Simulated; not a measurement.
# Fe6As12, PBE: a self-consistent calculation at fixed positions

Program: an electronic-structure code (development build), plane waves with its own PAW datasets. The cell is a slab in vacuum. It was generated, and needn't be a real material.

## Input

Lengths are in Å, energies in eV and positions fractional. Keys for the starting density, mixing and convergence are left out.

```yaml
crystal:
  lattice:
    - [5.991591, 0.0, 0.0]
    - [-0.03255, 2.875936, 0.0]
    - [0.0, 0.0, 24.946429]
  atoms:
    - { symbol: Fe, position: [0.992675, 0.021874, 0.09349] }
    - { symbol: Fe, position: [0.022841, 0.039908, 0.315547] }
    - { symbol: Fe, position: [0.025975, 0.10771, 0.536176] }
    - { symbol: Fe, position: [0.511308, 0.579638, 0.201816] }
    - { symbol: Fe, position: [0.511181, 0.584147, 0.424129] }
    - { symbol: Fe, position: [0.519269, 0.649489, 0.642292] }
    - { symbol: As, position: [0.374994, 0.041104, 0.13077] }
    - { symbol: As, position: [0.383409, 0.045197, 0.352954] }
    - { symbol: As, position: [0.370298, 0.126277, 0.572111] }
    - { symbol: As, position: [0.643768, 0.00937, 0.048678] }
    - { symbol: As, position: [0.638265, 0.053786, 0.272165] }
    - { symbol: As, position: [0.64205, 0.103033, 0.493849] }
    - { symbol: As, position: [0.13792, 0.48947, 0.022277] }
    - { symbol: As, position: [0.132152, 0.537967, 0.237471] }
    - { symbol: As, position: [0.154403, 0.592112, 0.46081] }
    - { symbol: As, position: [0.858333, 0.533776, 0.16361] }
    - { symbol: As, position: [0.882477, 0.587132, 0.385813] }
    - { symbol: As, position: [0.887358, 0.617881, 0.610836] }
kpoints:
  mp_grid: { grid: [3, 6, 1], shift: [0.5, 0.5, 0.0] }
magnetization:
  spin_polarized: false
scf:
  occupations: { method: fermi_dirac }
  lower_state_search: "off"
hamiltonian:
  pseudopotentials: { kind: paw }
  xc: pbe
basis:
  ecutwfc: 420
```

## Result

- Free energy: -85155.8587 eV per cell, -4730.8810 eV per atom (its zero depends on the PAW datasets)
- Energy extrapolated to zero smearing: -85155.6447 eV per cell
- Valence electrons: 276
- k-points at the start of the run: 9
- Spin: not polarised

Electrons near each atom are the smooth valence density's integral over a sphere (radii in Å: Fe 1.40, As 1.40). The spheres may overlap, only waves up to 11 Å⁻¹ are summed, and the values aren't ionic charges.

| Atom | Electrons |
|---|---|
| Fe 1 | 16.08 |
| Fe 2 | 15.99 |
| Fe 3 | 16.01 |
| Fe 4 | 16.21 |
| Fe 5 | 16.22 |
| Fe 6 | 15.51 |
| As 7 | 14.12 |
| As 8 | 14.22 |
| As 9 | 14.23 |
| As 10 | 13.88 |
| As 11 | 14.15 |
| As 12 | 14.15 |
| As 13 | 13.83 |
| As 14 | 14.13 |
| As 15 | 14.19 |
| As 16 | 14.28 |
| As 17 | 14.20 |
| As 18 | 14.00 |

Long-wave Fourier components of the smooth valence density, as its integral over the cell times exp(-iG·r), in electrons:

| h k l | d, Å | Re | Im |
|---|---|---|---|
| 0 0 1 | 24.946 | -56.4 | -99.5 |
| 0 0 2 | 12.473 | 28.9 | -48.7 |
| 0 0 3 | 8.316 | -1.59 | -1.19 |
| 0 0 4 | 6.237 | -15.7 | -20.6 |
| 1 0 0 | 5.991 | -0.29 | 0.05 |
| 1 0 1 | 5.826 | 8.61 | -6.04 |
| 1 0 -1 | 5.826 | 12.1 | 5.31 |
| 1 0 2 | 5.401 | 17.4 | -4.28 |
| 1 0 -2 | 5.401 | 5.15 | -8.67 |
| 0 0 5 | 4.989 | 16.6 | -18.6 |
| 1 0 3 | 4.861 | 3.83 | 0.52 |
| 1 0 -3 | 4.861 | 0.74 | 2.65 |
| 1 0 4 | 4.321 | 1.67 | -40.7 |
| 1 0 -4 | 4.321 | 13.4 | 25.5 |

This state isn't known to be the ground state.
